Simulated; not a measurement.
# Te4Bi2GeBe4Li4P4, LDA: a self-consistent calculation at fixed positions

Program: an electronic-structure code (development build), plane waves with its own PAW datasets. The cell is a stack of two films. It was generated, and needn't be a real material.

## Input

Lengths are in Å, energies in eV and positions fractional. Keys for the starting density, mixing and convergence are left out.

```yaml
crystal:
  lattice:
    - [4.026103, -0.001894, 0.003336]
    - [-1.085621, -11.473287, -0.017259]
    - [0.007452, 0.012798, 8.968231]
  atoms:
    - { symbol: Te, position: [0.44714, 0.606474, 0.333858] }
    - { symbol: Te, position: [0.058052, 0.862953, 0.108347] }
    - { symbol: Bi, position: [0.66774, 0.013591, 0.280345] }
    - { symbol: Bi, position: [0.860664, 0.457887, 0.185732] }
    - { symbol: Ge, position: [0.99559, 0.744265, 0.478911] }
    - { symbol: Te, position: [0.199515, 0.152198, 0.421083] }
    - { symbol: Te, position: [0.285324, 0.309771, 0.036285] }
    - { symbol: Be, position: [0.235071, 0.591365, 0.710084] }
    - { symbol: Be, position: [0.259506, 0.888418, 0.9023] }
    - { symbol: Be, position: [0.743664, 0.443676, 0.622265] }
    - { symbol: Be, position: [0.736402, 0.732665, 0.808473] }
    - { symbol: Li, position: [0.73229, 0.149715, 0.661023] }
    - { symbol: Li, position: [0.728917, 0.456021, 0.86304] }
    - { symbol: Li, position: [0.235781, 0.878969, 0.680718] }
    - { symbol: Li, position: [0.218444, 0.164038, 0.879905] }
    - { symbol: P, position: [0.749555, 0.681044, 0.621176] }
    - { symbol: P, position: [0.720735, 0.966763, 0.82635] }
    - { symbol: P, position: [0.219393, 0.355575, 0.695516] }
    - { symbol: P, position: [0.258812, 0.650828, 0.916145] }
kpoints:
  mp_grid: { grid: [5, 2, 2], shift: [0.0, 0.0, 0.0] }
magnetization:
  spin_polarized: false
scf:
  occupations: { method: gaussian, width: 0.1364 }
  lower_state_search: "off"
hamiltonian:
  pseudopotentials: { kind: paw }
  xc: lda
basis:
  ecutwfc: 420
```

## Result

- Free energy: -59751.4347 eV per cell, -3144.8124 eV per atom (its zero depends on the PAW datasets)
- Energy extrapolated to zero smearing: -59751.3954 eV per cell
- Valence electrons: 148
- k-points at the start of the run: 12
- Spin: not polarised

Electrons near each atom are the smooth valence density's integral over a sphere (radii in Å: Te 1.40, Bi 1.40, Ge 1.40, Be 1.31, Li 1.40, P 1.39). The spheres may overlap, only waves up to 11 Å⁻¹ are summed, and the values aren't ionic charges.

| Atom | Electrons |
|---|---|
| Te 1 | 14.12 |
| Te 2 | 14.27 |
| Bi 3 | 12.82 |
| Bi 4 | 12.84 |
| Ge 5 | 13.64 |
| Te 6 | 14.13 |
| Te 7 | 14.22 |
| Be 8 | 2.00 |
| Be 9 | 2.39 |
| Be 10 | 1.52 |
| Be 11 | 2.28 |
| Li 12 | 2.55 |
| Li 13 | 2.76 |
| Li 14 | 2.89 |
| Li 15 | 2.94 |
| P 16 | 5.97 |
| P 17 | 4.43 |
| P 18 | 4.29 |
| P 19 | 4.49 |

Long-wave Fourier components of the smooth valence density, as its integral over the cell times exp(-iG·r), in electrons:

| h k l | d, Å | Re | Im |
|---|---|---|---|
| 0 1 0 | 11.474 | -1.41 | 8.15 |
| 0 0 1 | 8.968 | -2.05 | -32.9 |
| 0 1 -1 | 7.076 | -5.62 | -10.0 |
| 0 1 1 | 7.056 | -3.54 | -12.0 |
| 0 2 0 | 5.737 | -3.46 | -1.33 |
| 0 2 -1 | 4.839 | 11.2 | 52.3 |
| 0 2 1 | 4.826 | 3.51 | 21.9 |
| 0 0 2 | 4.484 | 1.29 | 3.94 |
| 0 1 -2 | 4.181 | 1.40 | -6.86 |
| 0 1 2 | 4.172 | 2.09 | 2.91 |
| 1 0 0 | 4.008 | 13.4 | -13.4 |
| 1 -1 0 | 3.900 | 18.6 | -9.86 |
| 0 3 0 | 3.825 | 1.07 | -2.31 |
| 1 1 0 | 3.678 | -5.00 | 9.48 |

This state isn't known to be the ground state.
